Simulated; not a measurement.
# Re4N8, a composed functional: a self-consistent calculation at fixed positions

Program: an electronic-structure code (development build), plane waves with its own PAW datasets. The cell matches entry 1552076 of the Crystallography Open Database, at 0.999 times its volume per atom.

## Input

Lengths are in Å, energies in eV and positions fractional. Keys for the starting density, mixing and convergence are left out.

```yaml
crystal:
  lattice:
    - [3.624239, 0.0, 0.0]
    - [0.0, 6.404949, 0.0]
    - [-1.81126, 0.0, 4.602866]
  atoms:
    - { symbol: Re, position: [0.3549, 0.34041, 0.19965] }
    - { symbol: Re, position: [0.6451, 0.84041, 0.30035] }
    - { symbol: Re, position: [0.6451, 0.65959, 0.80035] }
    - { symbol: Re, position: [0.3549, 0.15959, 0.69965] }
    - { symbol: "N", position: [0.194, 0.038, 0.0311] }
    - { symbol: "N", position: [0.806, 0.538, 0.4689] }
    - { symbol: "N", position: [0.806, 0.962, 0.9689] }
    - { symbol: "N", position: [0.194, 0.462, 0.5311] }
    - { symbol: "N", position: [0.259, 0.6381, 0.024] }
    - { symbol: "N", position: [0.741, 0.1381, 0.476] }
    - { symbol: "N", position: [0.741, 0.3619, 0.976] }
    - { symbol: "N", position: [0.259, 0.8619, 0.524] }
kpoints:
  mp_grid: { grid: [5, 3, 4], shift: [0.5, 0.0, 0.5] }
magnetization:
  spin_polarized: false
scf:
  occupations: { method: fermi_dirac }
  lower_state_search: "off"
hamiltonian:
  pseudopotentials: { kind: paw }
  xc: { exchange: { b88: 0.6, slater: 0.4 }, correlation: pbesol }
basis:
  ecutwfc: 420
```

## Result

- Free energy: -46098.3033 eV per cell, -3841.5253 eV per atom (its zero depends on the PAW datasets)
- Energy extrapolated to zero smearing: -46098.2912 eV per cell
- Valence electrons: 100
- k-points at the start of the run: 20
- Spin: not polarised

Electrons near each atom are the smooth valence density's integral over a sphere (radii in Å: Re 1.40, N 1.02). The spheres may overlap, only waves up to 11 Å⁻¹ are summed, and the values aren't ionic charges.

| Atom | Electrons |
|---|---|
| Re 1 | 14.36 |
| Re 2 | 14.36 |
| Re 3 | 14.36 |
| Re 4 | 14.36 |
| N 5 | 5.27 |
| N 6 | 5.27 |
| N 7 | 5.27 |
| N 8 | 5.27 |
| N 9 | 5.08 |
| N 10 | 5.08 |
| N 11 | 5.08 |
| N 12 | 5.08 |

Long-wave Fourier components of the smooth valence density, as its integral over the cell times exp(-iG·r), in electrons:

| h k l | d, Å | Re | Im |
|---|---|---|---|
| 0 1 1 | 3.738 | -2.06 | 0.00 |
| 0 1 -1 | 3.738 | -2.06 | 0.00 |
| 1 0 0 | 3.373 | -18.3 | 0.00 |
| 0 2 0 | 3.203 | -4.80 | 0.00 |
| 1 1 0 | 2.984 | -14.4 | 0.00 |
| 1 -1 0 | 2.984 | 14.4 | 0.00 |
| 1 1 -1 | 2.984 | -4.02 | 0.00 |
| 1 -1 -1 | 2.984 | -4.02 | 0.00 |
| 0 2 1 | 2.629 | 21.2 | 0.00 |
| 0 2 -1 | 2.629 | -21.2 | 0.00 |
| 1 0 -2 | 2.342 | 32.0 | 0.00 |
| 1 2 0 | 2.322 | 9.04 | 0.00 |
| 1 -2 0 | 2.322 | 9.04 | 0.00 |
| 1 2 -1 | 2.322 | 3.47 | 0.00 |

This state isn't known to be the ground state.
